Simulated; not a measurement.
# SbO6YBa2, PBEsol: a self-consistent calculation at fixed positions

Program: an electronic-structure code (development build), plane waves with its own PAW datasets. The cell is a known structure type with other elements put in, at an estimated volume. It was generated, and needn't be a real material.

## Input

Lengths are in Å, energies in eV and positions fractional. Keys for the starting density, mixing and convergence are left out.

```yaml
crystal:
  lattice:
    - [0.0, 4.163113, 4.163113]
    - [4.163113, 0.0, 4.163113]
    - [4.163113, 4.163113, 0.0]
  atoms:
    - { symbol: Sb, position: [0.0, 0.0, 0.0] }
    - { symbol: O, position: [0.765, 0.235, 0.235] }
    - { symbol: O, position: [0.235, 0.765, 0.235] }
    - { symbol: O, position: [0.235, 0.765, 0.765] }
    - { symbol: O, position: [0.765, 0.235, 0.765] }
    - { symbol: O, position: [0.235, 0.235, 0.765] }
    - { symbol: O, position: [0.765, 0.765, 0.235] }
    - { symbol: "Y", position: [0.5, 0.5, 0.5] }
    - { symbol: Ba, position: [0.25, 0.25, 0.25] }
    - { symbol: Ba, position: [0.75, 0.75, 0.75] }
kpoints:
  mp_grid: { grid: [4, 4, 4], shift: [0.0, 0.0, 0.0] }
magnetization:
  spin_polarized: false
scf:
  occupations: { method: fermi_dirac }
  lower_state_search: "off"
hamiltonian:
  pseudopotentials: { kind: paw }
  xc: pbesol
basis:
  ecutwfc: 420
```

## Result

- Free energy: -25305.6847 eV per cell, -2530.5685 eV per atom (its zero depends on the PAW datasets)
- Energy extrapolated to zero smearing: -25305.6847 eV per cell
- Valence electrons: 82
- k-points at the start of the run: 8
- Spin: not polarised

Electrons near each atom are the smooth valence density's integral over a sphere (radii in Å: Sb 1.40, O 0.95, Y 1.40, Ba 1.40). The spheres may overlap, only waves up to 11 Å⁻¹ are summed, and the values aren't ionic charges.

| Atom | Electrons |
|---|---|
| Sb 1 | 14.28 |
| O 2 | 5.73 |
| O 3 | 5.73 |
| O 4 | 5.73 |
| O 5 | 5.73 |
| O 6 | 5.73 |
| O 7 | 5.73 |
| Y 8 | 9.25 |
| Ba 9 | 7.37 |
| Ba 10 | 7.37 |

Long-wave Fourier components of the smooth valence density, as its integral over the cell times exp(-iG·r), in electrons:

| h k l | d, Å | Re | Im |
|---|---|---|---|
| 0 0 1 | 4.807 | 6.84 | 0.00 |
| 0 1 0 | 4.807 | 6.84 | 0.00 |
| 1 0 0 | 4.807 | 6.84 | 0.00 |
| 1 1 1 | 4.807 | 6.84 | 0.00 |
| 0 1 1 | 4.163 | 17.7 | 0.00 |
| 1 0 1 | 4.163 | 17.7 | 0.00 |
| 1 1 0 | 4.163 | 17.7 | 0.00 |
| 0 1 -1 | 2.944 | 11.7 | 0.00 |
| 1 0 -1 | 2.944 | 11.7 | 0.00 |
| 1 1 2 | 2.944 | 11.7 | 0.00 |
| 1 2 1 | 2.944 | 11.7 | 0.00 |
| 1 -1 0 | 2.944 | 11.7 | 0.00 |
| 2 1 1 | 2.944 | 11.7 | 0.00 |
| 1 1 -1 | 2.510 | 2.56 | 0.00 |

This state isn't known to be the ground state.
